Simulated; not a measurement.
# CuO4Pr2, PBE +U: a self-consistent calculation at fixed positions

Program: an electronic-structure code (development build), plane waves with its own PAW datasets. The cell is strained, with displaced atoms. It was generated, and needn't be a real material.

## Input

Lengths are in Å, energies in eV and positions fractional. Keys for the starting density, mixing and convergence are left out.

```yaml
crystal:
  lattice:
    - [0.029152, 4.022326, 0.051469]
    - [4.030397, 0.029152, -0.058808]
    - [2.120432, 1.946395, -6.288908]
  atoms:
    - { symbol: Cu, position: [0.011056, 0.995879, 0.01095], spin: 0.7 }
    - { symbol: O, position: [0.521424, 0.008346, 0.008186] }
    - { symbol: O, position: [0.002059, 0.481399, 0.003259] }
    - { symbol: O, position: [0.680999, 0.240041, 0.483813] }
    - { symbol: O, position: [0.225577, 0.705449, 0.509357] }
    - { symbol: Pr, position: [0.302666, 0.337831, 0.298491], spin: 1.4 }
    - { symbol: Pr, position: [0.644313, 0.72747, 0.696015], spin: 1.4 }
  symmetry: { detect: false, time_reversal: true }
kpoints:
  mp_grid: { grid: [5, 5, 3], shift: [0.0, 0.5, 0.5] }
magnetization:
  spin_polarized: true
scf:
  occupations: { method: cold, width: 0.0281 }
hamiltonian:
  pseudopotentials: { kind: paw }
  xc: pbe
  hubbard:
    projectors: all-electron-ortho-atomic
    sites:
      - { species: Cu, l: d, u_eff: 1.28 }
      - { species: Pr, l: f, u_eff: 4.71 }
      - { species: O, l: p, u_eff: 0.0 }
    v: [{ species: [Cu, O], l: [d, p], v: 1.11, r_cut: 2.329 }]
basis:
  ecutwfc: 420
```

## Result

- Free energy: -22769.8398 eV per cell, -3252.8343 eV per atom (its zero depends on the PAW datasets)
- Energy extrapolated to zero smearing: -22769.8398 eV per cell
- Valence electrons: 69
- k-points at the start of the run: 38
- Spin: collinear
- Total spin moment of the cell: about 4.0 μB

Electrons near each atom are the smooth valence density's integral over a sphere (radii in Å: Cu 1.40, O 0.95, Pr 1.40). The spheres may overlap, only waves up to 11 Å⁻¹ are summed, and the values aren't ionic charges. The spin moments are the program's own, from other spheres that don't overlap.

| Atom | Electrons | Spin moment, μB |
|---|---|---|
| Cu 1 | 18.77 | -0.02 |
| O 2 | 5.60 | -0.01 |
| O 3 | 5.61 | -0.01 |
| O 4 | 5.77 | -0.03 |
| O 5 | 5.69 | -0.03 |
| Pr 6 | 10.47 | 1.85 |
| Pr 7 | 10.51 | 1.82 |

Long-wave Fourier components of the smooth valence density, as its integral over the cell times exp(-iG·r), in electrons:

| h k l | d, Å | Re | Im |
|---|---|---|---|
| 0 0 1 | 6.282 | 11.0 | -1.99 |
| 0 1 1 | 3.869 | 4.46 | 0.53 |
| 1 0 0 | 3.859 | 7.38 | -2.11 |
| 0 1 0 | 3.804 | 9.72 | 0.41 |
| 1 0 1 | 3.801 | 7.87 | -2.56 |
| 0 0 2 | 3.141 | 23.6 | -2.61 |
| 0 1 2 | 2.947 | 23.8 | -4.06 |
| 1 0 -1 | 2.938 | 25.5 | 2.15 |
| 1 1 1 | 2.868 | 7.36 | -5.29 |
| 1 0 2 | 2.864 | 20.9 | -1.07 |
| 0 1 -1 | 2.862 | 26.0 | -1.31 |
| 1 -1 0 | 2.825 | 6.44 | 2.27 |
| 1 -1 -1 | 2.614 | 12.1 | 0.50 |
| 1 1 2 | 2.611 | 13.3 | 2.41 |

This state isn't known to be the ground state. An open f shell has many self-consistent states, and a run often ends in a higher one.
